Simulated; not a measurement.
# Se4TiZr, r2SCAN0: a self-consistent calculation at fixed positions

Program: an electronic-structure code (development build), plane waves with its own PAW datasets. The cell matches entry 1523424 of the Crystallography Open Database, at 1.048 times its volume per atom.

## Input

Lengths are in Å, energies in eV and positions fractional. Keys for the starting density, mixing and convergence are left out.

```yaml
crystal:
  lattice:
    - [6.195919, 0.0, 0.0]
    - [0.0, 3.726693, 0.0]
    - [0.0, 0.0, 6.297491]
  atoms:
    - { symbol: Se, position: [0.25, 0.0, 0.33] }
    - { symbol: Se, position: [0.75, 0.0, 0.67] }
    - { symbol: Ti, position: [0.0, 0.0, 0.0], spin: 1.0 }
    - { symbol: Se, position: [0.25, 0.5, 0.83] }
    - { symbol: Se, position: [0.75, 0.5, 0.17] }
    - { symbol: Zr, position: [0.0, 0.5, 0.5] }
kpoints:
  mp_grid: { grid: [2, 3, 2], shift: [0, 0, 0] }
magnetization:
  spin_polarized: true
scf:
  occupations: { method: fermi_dirac }
hamiltonian:
  pseudopotentials: { kind: paw }
  xc: r2scan0
basis:
  ecutwfc: 500
```

## Result

The hybrid ran on the mesh above. Its free energy and density were then corrected to a 3×5×3 mesh, by adding the change that an r2SCAN run showed between the two meshes.

- Free energy: -28615.5659 eV per cell, -4769.2610 eV per atom (its zero depends on the PAW datasets)
- Valence electrons: 88
- k-points at the start of the run: 8
- Spin: collinear, with every site's spin moment under 0.01 μB

Electrons near each atom are the smooth valence density's integral over a sphere (radii in Å: Se 1.40, Ti 1.40, Zr 1.40). The spheres may overlap, only waves up to 11 Å⁻¹ are summed, and the values aren't ionic charges.

| Atom | Electrons |
|---|---|
| Se 1 | 15.19 |
| Se 2 | 15.19 |
| Ti 3 | 10.61 |
| Se 4 | 15.14 |
| Se 5 | 15.14 |
| Zr 6 | 9.98 |

Long-wave Fourier components of the smooth valence density, as its integral over the cell times exp(-iG·r), in electrons:

| h k l | d, Å | Re | Im |
|---|---|---|---|
| 0 0 1 | 6.298 | 0.51 | 0.00 |
| 1 0 0 | 6.196 | 20.0 | 0.00 |
| 1 0 1 | 4.417 | 0.79 | 0.00 |
| 1 0 -1 | 4.417 | 0.86 | 0.00 |
| 0 1 0 | 3.727 | 1.05 | 0.00 |
| 0 1 1 | 3.207 | -8.25 | 0.00 |
| 0 1 -1 | 3.207 | -8.25 | 0.00 |
| 1 1 0 | 3.193 | 1.24 | 0.00 |
| 1 -1 0 | 3.193 | 1.24 | 0.00 |
| 0 0 2 | 3.149 | -10.7 | 0.00 |
| 2 0 0 | 3.098 | -31.2 | 0.00 |
| 1 1 1 | 2.848 | -24.8 | 0.00 |
| 1 1 -1 | 2.848 | 49.1 | 0.00 |
| 1 -1 1 | 2.848 | -24.8 | 0.00 |

This state isn't known to be the ground state.
